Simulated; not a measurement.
# Ni2Cl4, PBE +U: a self-consistent calculation at fixed positions

Program: an electronic-structure code (development build), plane waves with its own PAW datasets. The cell is a known structure type with other elements put in, at an estimated volume. It was generated, and needn't be a real material.

## Input

Lengths are in Å, energies in eV and positions fractional. Keys for the starting density, mixing and convergence are left out.

```yaml
crystal:
  lattice:
    - [5.674096, 0.0, 0.0]
    - [0.0, 5.674096, 0.0]
    - [0.0, 0.0, 3.72987652]
  atoms:
    - { symbol: Ni, position: [0.0, 0.0, 0.0], spin: 2.0 }
    - { symbol: Ni, position: [0.5, 0.5, 0.5], spin: 2.0 }
    - { symbol: Cl, position: [0.304, 0.304, 0.0] }
    - { symbol: Cl, position: [0.696, 0.696, 0.0] }
    - { symbol: Cl, position: [0.804, 0.196, 0.5] }
    - { symbol: Cl, position: [0.196, 0.804, 0.5] }
kpoints:
  mp_grid: { grid: [3, 3, 5], shift: [0.5, 0.5, 0.5] }
magnetization:
  spin_polarized: true
scf:
  occupations: { method: fermi_dirac, width: 0.0447 }
  lower_state_search: full
hamiltonian:
  pseudopotentials: { kind: paw }
  xc: pbe
  hubbard:
    projectors: all-electron-ortho-atomic
    sites: [{ species: Ni, l: d, u_eff: 3.79 }]
basis:
  ecutwfc: 420
```

## Result

- Free energy: -15999.1357 eV per cell, -2666.5226 eV per atom (its zero depends on the PAW datasets)
- Energy extrapolated to zero smearing: -15999.1357 eV per cell
- Valence electrons: 64
- k-points at the start of the run: 23 (the crystal's symmetry wasn't imposed)
- Spin: collinear
- Total spin moment of the cell: about 0.0 μB

Electrons near each atom are the smooth valence density's integral over a sphere (radii in Å: Ni 1.38, Cl 1.28). The spheres may overlap, only waves up to 11 Å⁻¹ are summed, and the values aren't ionic charges. The spin moments are the program's own, from other spheres that don't overlap.

| Atom | Electrons | Spin moment, μB |
|---|---|---|
| Ni 1 | 17.10 | -1.60 |
| Ni 2 | 17.10 | 1.60 |
| Cl 3 | 6.25 | 0.04 |
| Cl 4 | 6.25 | 0.04 |
| Cl 5 | 6.25 | -0.04 |
| Cl 6 | 6.25 | -0.04 |

Long-wave Fourier components of the smooth valence density, as its integral over the cell times exp(-iG·r), in electrons:

| h k l | d, Å | Re | Im |
|---|---|---|---|
| 1 1 0 | 4.012 | 31.9 | 0.00 |
| 1 -1 0 | 4.012 | 31.9 | 0.00 |
| 0 1 1 | 3.117 | 22.4 | 0.00 |
| 0 1 -1 | 3.117 | 22.4 | 0.00 |
| 1 0 1 | 3.117 | 22.4 | 0.00 |
| 1 0 -1 | 3.117 | 22.4 | 0.00 |
| 0 2 0 | 2.837 | 16.2 | 0.00 |
| 2 0 0 | 2.837 | 16.2 | 0.00 |
| 1 1 1 | 2.732 | -10.8 | 0.00 |
| 1 1 -1 | 2.732 | -10.8 | 0.00 |
| 1 -1 1 | 2.732 | 10.8 | 0.00 |
| 1 -1 -1 | 2.732 | 10.8 | 0.00 |
| 1 2 0 | 2.538 | 6.28 | 0.00 |
| 1 -2 0 | 2.538 | -6.28 | 0.00 |

This state isn't known to be the ground state.
